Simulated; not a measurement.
# Au2Cr2Ge5, a composed functional: a self-consistent calculation at fixed positions

Program: an electronic-structure code (development build), plane waves with its own PAW datasets. The cell is a crystal's, with a point defect. It was generated, and needn't be a real material.

## Input

Lengths are in Å, energies in eV and positions fractional. Keys for the starting density, mixing and convergence are left out.

```yaml
crystal:
  lattice:
    - [5.884198, 0.001464, -0.035496]
    - [-2.940831, 5.098958, 0.025445]
    - [-0.033027, 0.008269, 5.468776]
  atoms:
    - { symbol: Au, position: [0.333678, 0.692818, 0.705913] }
    - { symbol: Au, position: [0.649559, 0.31684, 0.24642] }
    - { symbol: Cr, position: [0.012711, 0.023499, 0.963127] }
    - { symbol: Cr, position: [0.987765, 0.997577, 0.503944] }
    - { symbol: Ge, position: [0.196436, 0.386604, 0.248173] }
    - { symbol: Ge, position: [0.61755, 0.779149, 0.261249] }
    - { symbol: Ge, position: [0.855102, 0.617862, 0.758271] }
    - { symbol: Ge, position: [0.18899, 0.800259, 0.289634] }
    - { symbol: Ge, position: [0.394915, 0.213997, 0.740246] }
kpoints:
  mp_grid: { grid: [4, 4, 4], shift: [0.5, 0.0, 0.0] }
magnetization:
  spin_polarized: false
scf:
  occupations: { method: gaussian, width: 0.1366 }
  lower_state_search: "off"
hamiltonian:
  pseudopotentials: { kind: paw }
  xc: { exchange: { rpw86: 0.2, rpbe: 0.8 }, correlation: pbe }
basis:
  ecutwfc: 420
```

## Result

- Free energy: -54648.6509 eV per cell, -6072.0723 eV per atom (its zero depends on the PAW datasets)
- Energy extrapolated to zero smearing: -54648.6077 eV per cell
- Valence electrons: 136
- k-points at the start of the run: 32
- Spin: not polarised

Electrons near each atom are the smooth valence density's integral over a sphere (radii in Å: Au 1.40, Cr 1.40, Ge 1.40). The spheres may overlap, only waves up to 11 Å⁻¹ are summed, and the values aren't ionic charges.

| Atom | Electrons |
|---|---|
| Au 1 | 17.78 |
| Au 2 | 17.74 |
| Cr 3 | 13.57 |
| Cr 4 | 13.76 |
| Ge 5 | 13.13 |
| Ge 6 | 13.12 |
| Ge 7 | 13.00 |
| Ge 8 | 13.10 |
| Ge 9 | 12.98 |

Long-wave Fourier components of the smooth valence density, as its integral over the cell times exp(-iG·r), in electrons:

| h k l | d, Å | Re | Im |
|---|---|---|---|
| 0 0 1 | 5.468 | -8.25 | -9.38 |
| 0 1 0 | 5.100 | 2.48 | 10.6 |
| 1 0 0 | 5.098 | 4.09 | -13.2 |
| 1 -1 0 | 5.095 | 13.7 | -9.22 |
| 1 -1 -1 | 3.750 | -7.17 | -6.83 |
| 1 0 -1 | 3.746 | -6.41 | 1.69 |
| 0 1 1 | 3.735 | -8.81 | -6.73 |
| 0 1 -1 | 3.724 | 7.10 | -8.94 |
| 1 0 1 | 3.712 | 10.1 | 7.28 |
| 1 -1 1 | 3.706 | 13.9 | 2.97 |
| 1 1 0 | 2.944 | 17.7 | 3.36 |
| 1 -2 0 | 2.943 | 35.5 | 10.4 |
| 2 -1 0 | 2.942 | 32.8 | 4.75 |
| 0 0 2 | 2.734 | -47.5 | 2.65 |

This state isn't known to be the ground state.
